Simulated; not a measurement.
# O4Cl2Cd2Bi2, r2SCAN: a self-consistent calculation at fixed positions

Program: an electronic-structure code (development build), plane waves with its own PAW datasets. The cell is a known structure type with other elements put in, at an estimated volume, with no exact symmetry. It was generated, and needn't be a real material.

## Input

Lengths are in Å, energies in eV and positions fractional. Keys for the starting density, mixing and convergence are left out.

```yaml
crystal:
  lattice:
    - [7.32390852, 0.21097621, 0.27190196]
    - [0.1151035, 4.16720725, 0.06130733]
    - [-0.95618966, 0.05425407, 5.84414989]
  atoms:
    - { symbol: O, position: [0.860939, 0.260174, 0.499486] }
    - { symbol: O, position: [0.141407, 0.744665, 0.491408] }
    - { symbol: O, position: [0.402011, 0.259393, 0.556105] }
    - { symbol: O, position: [0.594857, 0.737951, 0.453399] }
    - { symbol: Cl, position: [0.824246, 0.745564, 0.031299] }
    - { symbol: Cl, position: [0.18699, 0.229494, 0.976326] }
    - { symbol: Cd, position: [0.924052, 0.741969, 0.661674] }
    - { symbol: Cd, position: [0.09578, 0.237912, 0.328149] }
    - { symbol: Bi, position: [0.60663, 0.248852, 0.315184] }
    - { symbol: Bi, position: [0.416184, 0.747882, 0.689687] }
kpoints:
  mp_grid: { grid: [3, 4, 3], shift: [0.0, 0.0, 0.5] }
magnetization:
  spin_polarized: false
scf:
  occupations: { method: cold, width: 0.0657 }
  lower_state_search: "off"
hamiltonian:
  pseudopotentials: { kind: paw }
  xc: r2scan
basis:
  ecutwfc: 500
```

## Result

- Free energy: -45802.1358 eV per cell, -4580.2136 eV per atom (its zero depends on the PAW datasets)
- Energy extrapolated to zero smearing: -45802.1358 eV per cell
- Valence electrons: 108
- k-points at the start of the run: 19
- Spin: not polarised

Electrons near each atom are the smooth valence density's integral over a sphere (radii in Å: O 0.95, Cl 1.28, Cd 1.40, Bi 1.40). The spheres may overlap, only waves up to 11 Å⁻¹ are summed, and the values aren't ionic charges.

| Atom | Electrons |
|---|---|
| O 1 | 5.75 |
| O 2 | 5.73 |
| O 3 | 5.74 |
| O 4 | 5.79 |
| Cl 5 | 6.28 |
| Cl 6 | 6.33 |
| Cd 7 | 18.88 |
| Cd 8 | 18.87 |
| Bi 9 | 12.87 |
| Bi 10 | 12.89 |

Long-wave Fourier components of the smooth valence density, as its integral over the cell times exp(-iG·r), in electrons:

| h k l | d, Å | Re | Im |
|---|---|---|---|
| 1 0 0 | 7.262 | 13.2 | -0.80 |
| 0 0 1 | 5.874 | -37.3 | -0.71 |
| 1 0 -1 | 4.877 | -1.45 | 0.69 |
| 1 0 1 | 4.310 | -1.83 | -1.35 |
| 0 1 0 | 4.161 | -0.38 | 0.06 |
| 1 1 0 | 3.707 | -10.2 | -1.27 |
| 2 0 0 | 3.631 | 16.7 | -2.21 |
| 1 -1 0 | 3.521 | 11.3 | -2.07 |
| 0 1 1 | 3.439 | -35.5 | -2.31 |
| 0 1 -1 | 3.354 | 37.7 | 0.98 |
| 2 0 -1 | 3.278 | 22.8 | -3.72 |
| 1 1 -1 | 3.194 | 4.33 | 0.07 |
| 1 -1 -1 | 3.138 | -4.15 | 2.22 |
| 1 1 1 | 3.079 | -15.2 | -1.30 |

This state isn't known to be the ground state.
